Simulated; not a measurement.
# O4I2Bi2Ba2, a composed functional: a self-consistent calculation at fixed positions

Program: an electronic-structure code (development build), plane waves with its own PAW datasets. The cell is strained, with displaced atoms. It was generated, and needn't be a real material.

## Input

Lengths are in Å, energies in eV and positions fractional. Keys for the starting density, mixing and convergence are left out.

```yaml
crystal:
  lattice:
    - [5.857864, -0.003767, 0.000109]
    - [2.933299, -6.790571, -0.001929]
    - [-0.000105, -0.001647, -5.653258]
  atoms:
    - { symbol: O, position: [0.272635, 0.989518, 0.032924] }
    - { symbol: O, position: [0.764875, 0.021383, 0.48842] }
    - { symbol: O, position: [0.7816, 0.006525, 0.989689] }
    - { symbol: O, position: [0.235611, 0.99629, 0.518924] }
    - { symbol: I, position: [0.760715, 0.509896, 0.743286] }
    - { symbol: I, position: [0.249816, 0.440486, 0.256587] }
    - { symbol: Bi, position: [0.073471, 0.879076, 0.754456] }
    - { symbol: Bi, position: [0.941093, 0.126206, 0.210451] }
    - { symbol: Ba, position: [0.415293, 0.185788, 0.774557] }
    - { symbol: Ba, position: [0.607708, 0.789373, 0.265973] }
kpoints:
  mp_grid: { grid: [2, 2, 2], shift: [0, 0, 0] }
magnetization:
  spin_polarized: false
scf:
  occupations: { method: fermi_dirac, width: 0.0751 }
hamiltonian:
  pseudopotentials: { kind: paw }
  xc:
    exchange: pbe
    correlation: pbe
    exx: { coeff: 0.115, omega: 0.246 }
basis:
  ecutwfc: 420
```

## Result

The hybrid ran on the mesh above. Its free energy and density were then corrected to a 4×3×3 mesh, by adding the change that a PBE run showed between the two meshes.

- Free energy: -54004.8824 eV per cell, -5400.4882 eV per atom (its zero depends on the PAW datasets)
- Valence electrons: 108
- k-points at the start of the run: 8
- Spin: not polarised

Electrons near each atom are the smooth valence density's integral over a sphere (radii in Å: O 0.95, I 1.40, Bi 1.40, Ba 1.40). The spheres may overlap, only waves up to 11 Å⁻¹ are summed, and the values aren't ionic charges.

| Atom | Electrons |
|---|---|
| O 1 | 5.79 |
| O 2 | 5.70 |
| O 3 | 5.87 |
| O 4 | 5.75 |
| I 5 | 15.18 |
| I 6 | 15.19 |
| Bi 7 | 13.01 |
| Bi 8 | 13.11 |
| Ba 9 | 7.54 |
| Ba 10 | 7.48 |

Long-wave Fourier components of the smooth valence density, as the integral over the cell of the density times exp(-iG·r), in electrons:

| h k l | d, Å | Re | Im |
|---|---|---|---|
| 0 1 0 | 6.789 | 16.8 | -5.08 |
| 0 0 1 | 5.653 | 2.28 | -0.21 |
| 1 1 0 | 5.381 | 6.67 | -2.54 |
| 1 0 0 | 5.376 | 12.5 | -0.30 |
| 0 1 1 | 4.346 | -6.31 | -2.16 |
| 0 1 -1 | 4.343 | 12.6 | -2.03 |
| 1 1 1 | 3.898 | 11.8 | 3.69 |
| 1 1 -1 | 3.897 | -8.69 | -3.81 |
| 1 0 -1 | 3.896 | 12.8 | -0.53 |
| 1 0 1 | 3.895 | -9.76 | 0.53 |
| 1 2 0 | 3.584 | 24.3 | 2.07 |
| 1 -1 0 | 3.579 | 13.2 | -1.37 |
| 0 2 0 | 3.394 | 32.0 | 4.32 |
| 1 2 1 | 3.027 | -39.4 | -5.00 |

This state isn't known to be the ground state.
